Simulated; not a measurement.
# O10V4Li2, revPBE: a self-consistent calculation at fixed positions

Program: an electronic-structure code (development build), plane waves with its own PAW datasets. The cell is strained, with displaced atoms. It was generated, and needn't be a real material.

## Input

Lengths are in Å, energies in eV and positions fractional. Keys for the starting density, mixing and convergence are left out.

```yaml
crystal:
  lattice:
    - [-11.46226157, 0.06677447, 0.05684325]
    - [0.02031123, -5.10849668, 1.87220238]
    - [-0.03852263, 5.09165524, 1.82588631]
  atoms:
    - { symbol: O, position: [0.8692574, 0.96109342, 0.06600437] }
    - { symbol: O, position: [0.13336542, 0.07051748, 0.95169151] }
    - { symbol: O, position: [0.3691178, 0.05874435, 0.96230018] }
    - { symbol: O, position: [0.63187544, 0.9472794, 0.02524519] }
    - { symbol: V, position: [0.59112894, 0.79156336, 0.21341066] }
    - { symbol: V, position: [0.40135051, 0.2248776, 0.79361867] }
    - { symbol: V, position: [0.10579915, 0.20778521, 0.81147034] }
    - { symbol: V, position: [0.8982777, 0.81715159, 0.2272458] }
    - { symbol: O, position: [0.92807812, 0.24283821, 0.77843182] }
    - { symbol: O, position: [0.07991439, 0.74887241, 0.2092303] }
    - { symbol: O, position: [0.41883849, 0.76505998, 0.23304898] }
    - { symbol: O, position: [0.57422801, 0.25271721, 0.79160424] }
    - { symbol: Li, position: [0.25632204, 0.88965104, 0.11508306] }
    - { symbol: Li, position: [0.75299881, 0.12007972, 0.90684756] }
    - { symbol: O, position: [0.74323385, 0.70823216, 0.26858399] }
    - { symbol: O, position: [0.25461788, 0.27254581, 0.69474748] }
kpoints:
  mp_grid: { grid: [2, 5, 5], shift: [0.0, 0.0, 0.0] }
magnetization:
  spin_polarized: false
scf:
  occupations: { method: methfessel_paxton, width: 0.0531 }
  lower_state_search: "off"
hamiltonian:
  pseudopotentials: { kind: paw }
  xc: revpbe
basis:
  ecutwfc: 420
```

## Result

- Free energy: -17770.7795 eV per cell, -1110.6737 eV per atom (its zero depends on the PAW datasets)
- Energy extrapolated to zero smearing: -17770.7781 eV per cell
- Valence electrons: 118
- k-points at the start of the run: 26
- Spin: not polarised

Electrons near each atom are the smooth valence density's integral over a sphere (radii in Å: O 0.95, V 1.40, Li 1.40). The spheres may overlap, only waves up to 11 Å⁻¹ are summed, and the values aren't ionic charges.

| Atom | Electrons |
|---|---|
| O 1 | 5.72 |
| O 2 | 5.99 |
| O 3 | 5.58 |
| O 4 | 5.53 |
| V 5 | 13.19 |
| V 6 | 13.53 |
| V 7 | 14.43 |
| V 8 | 13.64 |
| O 9 | 5.70 |
| O 10 | 5.68 |
| O 11 | 5.76 |
| O 12 | 5.73 |
| Li 13 | 2.99 |
| Li 14 | 2.95 |
| O 15 | 5.68 |
| O 16 | 5.72 |

Long-wave Fourier components of the smooth valence density, as its integral over the cell times exp(-iG·r), in electrons:

| h k l | d, Å | Re | Im |
|---|---|---|---|
| 1 0 0 | 11.461 | -1.30 | -1.25 |
| 2 0 0 | 5.731 | 8.69 | 0.34 |
| 0 1 -1 | 5.100 | -49.2 | -0.57 |
| 1 -1 1 | 4.680 | 11.7 | 1.90 |
| 1 1 -1 | 4.639 | -9.05 | 0.60 |
| 2 -1 1 | 3.832 | -10.3 | -0.69 |
| 3 0 0 | 3.820 | -1.43 | 0.50 |
| 2 1 -1 | 3.788 | -18.4 | -0.67 |
| 0 1 0 | 3.487 | 29.6 | -1.99 |
| 0 0 1 | 3.466 | 32.5 | -1.30 |
| 1 1 0 | 3.341 | -20.8 | -0.30 |
| 1 -1 0 | 3.331 | 23.7 | 1.51 |
| 1 0 1 | 3.330 | 21.7 | -0.86 |
| 1 0 -1 | 3.306 | -21.6 | 0.15 |

This state isn't known to be the ground state.
